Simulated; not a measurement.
# FeAlSe5, r2SCAN: a self-consistent calculation at fixed positions

Program: an electronic-structure code (development build), plane waves with its own PAW datasets. The cell is a known structure type with other elements put in, at an estimated volume. It was generated, and needn't be a real material.

## Input

Lengths are in Å, energies in eV and positions fractional. Keys for the starting density, mixing and convergence are left out.

```yaml
crystal:
  lattice:
    - [0.0, 0.0, 4.400272]
    - [4.594532, -3.836353, 2.200136]
    - [4.594532, 3.836353, -2.200136]
  atoms:
    - { symbol: Fe, position: [0.0, 0.0, 0.0] }
    - { symbol: Al, position: [0.0, 0.5, 0.5] }
    - { symbol: Se, position: [0.0, 0.742, 0.742] }
    - { symbol: Se, position: [0.0, 0.258, 0.258] }
    - { symbol: Se, position: [0.5, 0.5, 0.5] }
    - { symbol: Se, position: [0.709, 0.791, 0.209] }
    - { symbol: Se, position: [0.291, 0.209, 0.791] }
kpoints:
  mp_grid: { grid: [5, 3, 3], shift: [0.5, 0.0, 0.0] }
magnetization:
  spin_polarized: false
scf:
  occupations: { method: fermi_dirac }
  lower_state_search: "off"
hamiltonian:
  pseudopotentials: { kind: paw }
  xc: r2scan
basis:
  ecutwfc: 500
```

## Result

- Free energy: -32413.2787 eV per cell, -4630.4684 eV per atom (its zero depends on the PAW datasets)
- Energy extrapolated to zero smearing: -32413.1870 eV per cell
- Valence electrons: 99
- k-points at the start of the run: 16
- Spin: not polarised

Electrons near each atom are the smooth valence density's integral over a sphere (radii in Å: Fe 1.40, Al 1.40, Se 1.40). The spheres may overlap, only waves up to 11 Å⁻¹ are summed, and the values aren't ionic charges.

| Atom | Electrons |
|---|---|
| Fe 1 | 15.39 |
| Al 2 | 3.62 |
| Se 3 | 15.03 |
| Se 4 | 15.03 |
| Se 5 | 15.27 |
| Se 6 | 15.02 |
| Se 7 | 15.02 |

Long-wave Fourier components of the smooth valence density, as its integral over the cell times exp(-iG·r), in electrons:

| h k l | d, Å | Re | Im |
|---|---|---|---|
| 0 0 1 | 5.890 | 4.05 | 0.00 |
| 0 1 0 | 5.890 | 4.05 | 0.00 |
| 0 1 1 | 4.595 | 28.5 | 0.00 |
| 1 0 -1 | 3.969 | -2.03 | 0.00 |
| 1 1 0 | 3.969 | -2.03 | 0.00 |
| 0 1 -1 | 3.836 | 29.4 | 0.00 |
| 1 0 0 | 3.817 | 19.8 | 0.00 |
| 1 1 -1 | 3.817 | 19.8 | 0.00 |
| 0 0 2 | 2.945 | -17.5 | 0.00 |
| 0 2 0 | 2.945 | -17.5 | 0.00 |
| 1 0 -2 | 2.936 | -25.7 | 0.00 |
| 1 1 1 | 2.936 | -25.7 | 0.00 |
| 1 2 0 | 2.936 | -25.7 | 0.00 |
| 1 -1 -1 | 2.936 | -25.7 | 0.00 |

This state isn't known to be the ground state.
